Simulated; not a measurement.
# Fe2B2O6, a composed functional: a self-consistent calculation at fixed positions

Program: an electronic-structure code (development build), plane waves with its own PAW datasets. The cell is strained, with displaced atoms. It was generated, and needn't be a real material.

## Input

Lengths are in Å, energies in eV and positions fractional. Keys for the starting density, mixing and convergence are left out.

```yaml
crystal:
  lattice:
    - [4.726642, -0.041515, 0.039862]
    - [-2.399274, 4.074103, -0.076133]
    - [0.065583, -2.769975, 4.865008]
  atoms:
    - { symbol: Fe, position: [0.97901, 0.009666, 0.006214] }
    - { symbol: Fe, position: [0.50363, 0.992247, 0.508791] }
    - { symbol: B, position: [0.251325, 0.516134, 0.751827] }
    - { symbol: B, position: [0.749867, 0.505796, 0.24149] }
    - { symbol: O, position: [0.555106, 0.504294, 0.737398] }
    - { symbol: O, position: [0.240237, 0.792222, 0.743855] }
    - { symbol: O, position: [0.940012, 0.186755, 0.745417] }
    - { symbol: O, position: [0.435984, 0.488372, 0.25419] }
    - { symbol: O, position: [0.748334, 0.210167, 0.252995] }
    - { symbol: O, position: [0.032482, 0.795873, 0.243965] }
kpoints:
  mp_grid: { grid: [5, 5, 4], shift: [0.5, 0.0, 0.0] }
magnetization:
  spin_polarized: false
scf:
  occupations: { method: gaussian, width: 0.2092 }
  lower_state_search: "off"
hamiltonian:
  pseudopotentials: { kind: paw }
  xc: { exchange: { pbe: 0.46, rpw86: 0.54 }, correlation: lyp }
total_charge: 2
basis:
  ecutwfc: 420
```

## Result

- Free energy: -12750.1573 eV per cell, -1275.0157 eV per atom (its zero depends on the PAW datasets)
- Energy extrapolated to zero smearing: -12750.0406 eV per cell
- Valence electrons: 72
- k-points at the start of the run: 51
- Spin: not polarised

Electrons near each atom are the smooth valence density's integral over a sphere (radii in Å: Fe 1.40, B 1.15, O 0.95). The spheres may overlap, only waves up to 11 Å⁻¹ are summed, and the values aren't ionic charges.

| Atom | Electrons |
|---|---|
| Fe 1 | 15.59 |
| Fe 2 | 15.48 |
| B 3 | 4.52 |
| B 4 | 4.90 |
| O 5 | 5.64 |
| O 6 | 5.74 |
| O 7 | 5.63 |
| O 8 | 5.66 |
| O 9 | 5.67 |
| O 10 | 5.75 |

Long-wave Fourier components of the smooth valence density, as its integral over the cell times exp(-iG·r), in electrons:

| h k l | d, Å | Re | Im |
|---|---|---|---|
| 0 0 1 | 4.826 | -0.69 | 0.18 |
| 0 1 -1 | 3.930 | 1.29 | -1.96 |
| 1 -1 0 | 3.927 | 0.10 | 2.91 |
| 1 0 0 | 3.902 | 0.41 | 2.52 |
| 1 -1 1 | 3.621 | 17.2 | -0.34 |
| 1 0 -1 | 3.535 | 18.3 | 2.48 |
| 0 1 0 | 3.494 | 17.4 | 0.06 |
| 0 1 -2 | 2.737 | 25.7 | 1.44 |
| 1 0 1 | 2.700 | 26.1 | 0.09 |
| 1 -1 -1 | 2.679 | 25.5 | 2.33 |
| 0 0 2 | 2.413 | -4.41 | -2.98 |
| 1 -1 2 | 2.400 | -0.62 | 2.94 |
| 2 -1 0 | 2.363 | 10.5 | 1.65 |
| 1 -2 1 | 2.363 | 9.55 | 0.22 |

This state isn't known to be the ground state.
